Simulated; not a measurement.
# Zr6Al2Fe, PBE: a self-consistent calculation at fixed positions

Program: an electronic-structure code (development build), plane waves with its own PAW datasets. The cell is disordered. It was generated, and needn't be a real material.

## Input

Lengths are in Å, energies in eV and positions fractional. Keys for the starting density, mixing and convergence are left out.

```yaml
crystal:
  lattice:
    - [5.921112, 0.446426, -0.346084]
    - [-0.392185, 6.027473, -1.327775]
    - [-0.318644, -0.222291, 5.738131]
  atoms:
    - { symbol: Zr, position: [0.841395, 0.109249, 0.244148] }
    - { symbol: Zr, position: [0.644801, 0.568483, 0.427442] }
    - { symbol: Zr, position: [0.481559, 0.36948, 0.899379] }
    - { symbol: Al, position: [0.631508, 0.942028, 0.790804] }
    - { symbol: Al, position: [0.042743, 0.742637, 0.352193] }
    - { symbol: Fe, position: [0.218584, 0.424106, 0.4861] }
    - { symbol: Zr, position: [0.959135, 0.543464, 0.874146] }
    - { symbol: Zr, position: [0.388139, 0.857562, 0.13181] }
    - { symbol: Zr, position: [0.071371, 0.050519, 0.782959] }
kpoints:
  mp_grid: { grid: [3, 3, 3], shift: [0.0, 0.5, 0.0] }
magnetization:
  spin_polarized: false
scf:
  occupations: { method: fermi_dirac }
  lower_state_search: "off"
hamiltonian:
  pseudopotentials: { kind: paw }
  xc: pbe
basis:
  ecutwfc: 420
```

## Result

- Free energy: -30655.0196 eV per cell, -3406.1133 eV per atom (its zero depends on the PAW datasets)
- Energy extrapolated to zero smearing: -30654.8214 eV per cell
- Valence electrons: 94
- k-points at the start of the run: 14
- Spin: not polarised

Electrons near each atom are the smooth valence density's integral over a sphere (radii in Å: Zr 1.40, Al 1.40, Fe 1.40). The spheres may overlap, only waves up to 11 Å⁻¹ are summed, and the values aren't ionic charges.

| Atom | Electrons |
|---|---|
| Zr 1 | 10.02 |
| Zr 2 | 10.12 |
| Zr 3 | 10.04 |
| Al 4 | 2.30 |
| Al 5 | 2.38 |
| Fe 6 | 15.40 |
| Zr 7 | 10.01 |
| Zr 8 | 10.07 |
| Zr 9 | 10.06 |

Long-wave Fourier components of the smooth valence density, as its integral over the cell times exp(-iG·r), in electrons:

| h k l | d, Å | Re | Im |
|---|---|---|---|
| 0 1 0 | 5.990 | -13.2 | -5.96 |
| 1 0 0 | 5.908 | 3.87 | -6.62 |
| 0 0 1 | 5.535 | -0.42 | 0.03 |
| 0 1 -1 | 4.684 | 8.71 | 8.63 |
| 1 0 -1 | 4.291 | -8.67 | -3.77 |
| 1 -1 0 | 4.220 | 8.40 | 8.27 |
| 1 1 0 | 4.193 | 3.08 | -0.04 |
| 1 1 -1 | 3.845 | 9.76 | 0.93 |
| 1 0 1 | 3.827 | 3.08 | 12.3 |
| 0 1 1 | 3.641 | 18.0 | -2.36 |
| 1 -1 1 | 3.517 | -0.17 | -5.11 |
| 1 -1 -1 | 3.215 | -22.5 | -20.4 |
| 1 1 1 | 2.995 | 2.59 | -9.01 |
| 0 2 0 | 2.995 | 19.5 | 4.42 |

This state isn't known to be the ground state.
